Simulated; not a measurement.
# K2NaF6Mo, PBE0: a self-consistent calculation at fixed positions

Program: an electronic-structure code (development build), plane waves with its own PAW datasets. The cell is strained, with displaced atoms. It was generated, and needn't be a real material.

## Input

Lengths are in Å, energies in eV and positions fractional. Keys for the starting density, mixing and convergence are left out.

```yaml
crystal:
  lattice:
    - [-0.099937, 4.301684, 4.163381]
    - [4.223436, -0.165316, 4.22876]
    - [4.192079, 4.335706, -0.133959]
  atoms:
    - { symbol: K, position: [0.277604, 0.222581, 0.251288] }
    - { symbol: K, position: [0.771978, 0.761686, 0.737201] }
    - { symbol: Na, position: [0.489802, 0.50311, 0.553108] }
    - { symbol: F, position: [0.783824, 0.218087, 0.25621] }
    - { symbol: F, position: [0.199207, 0.759531, 0.221079] }
    - { symbol: F, position: [0.268971, 0.760224, 0.781523] }
    - { symbol: F, position: [0.725948, 0.233586, 0.780789] }
    - { symbol: F, position: [0.199991, 0.250631, 0.767001] }
    - { symbol: F, position: [0.808443, 0.747379, 0.192559] }
    - { symbol: Mo, position: [0.026288, 0.994504, 0.9826] }
kpoints:
  mp_grid: { grid: [2, 2, 2], shift: [0, 0, 0] }
magnetization:
  spin_polarized: false
scf:
  occupations: { method: fermi_dirac }
hamiltonian:
  pseudopotentials: { kind: paw }
  xc: pbe0
basis:
  ecutwfc: 420
```

## Result

The hybrid ran on the mesh above. Its free energy and density were then corrected to a 4×4×4 mesh, by adding the change that a PBE run showed between the two meshes.

- Free energy: -14378.2636 eV per cell, -1437.8264 eV per atom (its zero depends on the PAW datasets)
- Valence electrons: 83
- k-points at the start of the run: 8
- Spin: not polarised

Electrons near each atom are the smooth valence density's integral over a sphere (radii in Å: K 1.40, Na 1.40, F 0.96, Mo 1.40). The spheres may overlap, only waves up to 11 Å⁻¹ are summed, and the values aren't ionic charges.

| Atom | Electrons |
|---|---|
| K 1 | 7.80 |
| K 2 | 7.80 |
| Na 3 | 8.51 |
| F 4 | 6.74 |
| F 5 | 6.83 |
| F 6 | 6.85 |
| F 7 | 6.75 |
| F 8 | 6.83 |
| F 9 | 6.78 |
| Mo 10 | 13.58 |

Long-wave Fourier components of the smooth valence density, as the integral over the cell of the density times exp(-iG·r), in electrons:

| h k l | d, Å | Re | Im |
|---|---|---|---|
| 0 1 0 | 5.068 | 7.49 | 0.63 |
| 0 0 1 | 5.023 | 9.30 | 3.91 |
| 1 0 0 | 4.971 | 8.69 | -1.96 |
| 1 1 1 | 4.819 | 8.05 | 2.39 |
| 1 0 1 | 4.396 | 17.3 | -6.13 |
| 1 1 0 | 4.259 | 17.6 | 2.65 |
| 0 1 1 | 4.256 | 16.4 | 0.22 |
| 0 1 -1 | 3.132 | 14.1 | 4.76 |
| 1 -1 0 | 3.106 | 13.6 | -3.26 |
| 1 0 -1 | 3.037 | 14.1 | 3.18 |
| 1 1 2 | 3.012 | 13.4 | 0.02 |
| 2 1 1 | 2.990 | 14.5 | -15.1 |
| 1 2 1 | 2.985 | 13.1 | 1.17 |
| 1 -1 1 | 2.689 | -4.63 | 0.02 |

This state isn't known to be the ground state.
